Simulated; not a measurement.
# CsHo, a composed functional: a self-consistent calculation at fixed positions

Program: an electronic-structure code (development build), plane waves with its own PAW datasets. The system is an isolated atom, molecule or cluster in a periodic box.

## Input

Lengths are in Å, energies in eV and positions fractional. Keys for the starting density, mixing and convergence are left out.

```yaml
crystal:
  lattice:
    - [10.820479, 0.0, 0.0]
    - [0.0, 12.507984, 0.0]
    - [0.0, 0.0, 15.529254]
  atoms:
    - { symbol: Cs, position: [0.113271, 0.725437, 0.334383] }
    - { symbol: Ho, position: [0.273891, 0.674198, 0.576435] }
kpoints:
  mp_grid: { grid: [1, 1, 1], shift: [0.0, 0.0, 0.0] }
magnetization:
  spin_polarized: false
scf:
  occupations: { method: fermi_dirac }
hamiltonian:
  pseudopotentials: { kind: paw }
  xc: { exchange: r2scan, correlation: pbesol }
basis:
  ecutwfc: 500
```

## Result

- Free energy: -17031.6504 eV per cell, -8515.8252 eV per atom (its zero depends on the PAW datasets)
- Energy extrapolated to zero smearing: -17031.3679 eV per cell
- Valence electrons: 30
- k-points at the start of the run: 1
- Spin: not polarised

Electrons near each atom are the smooth valence density's integral over a sphere (radii in Å: Cs 1.40, Ho 1.40). The spheres may overlap, only waves up to 11 Å⁻¹ are summed, and the values aren't ionic charges.

| Atom | Electrons |
|---|---|
| Cs 1 | 6.67 |
| Ho 2 | 18.83 |

Long-wave Fourier components of the smooth valence density, as its integral over the cell times exp(-iG·r), in electrons:

| h k l | d, Å | Re | Im |
|---|---|---|---|
| 0 0 1 | 15.529 | -22.5 | 2.23 |
| 0 1 0 | 12.508 | -10.6 | 26.1 |
| 1 0 0 | 10.820 | 2.91 | -25.0 |
| 0 1 1 | 9.741 | 7.17 | -22.7 |
| 0 1 -1 | 9.741 | 10.2 | -16.3 |
| 1 0 1 | 8.878 | 4.44 | 13.6 |
| 1 0 -1 | 8.878 | -4.98 | 25.9 |
| 1 1 0 | 8.183 | 22.3 | 12.4 |
| 1 -1 0 | 8.183 | -21.3 | 6.67 |
| 0 0 2 | 7.765 | 7.44 | -9.33 |
| 1 1 1 | 7.240 | -15.6 | -3.35 |
| 1 1 -1 | 7.240 | -20.2 | -13.5 |
| 1 -1 1 | 7.240 | 7.45 | -10.1 |
| 1 -1 -1 | 7.240 | 25.4 | -5.09 |

This state isn't known to be the ground state.
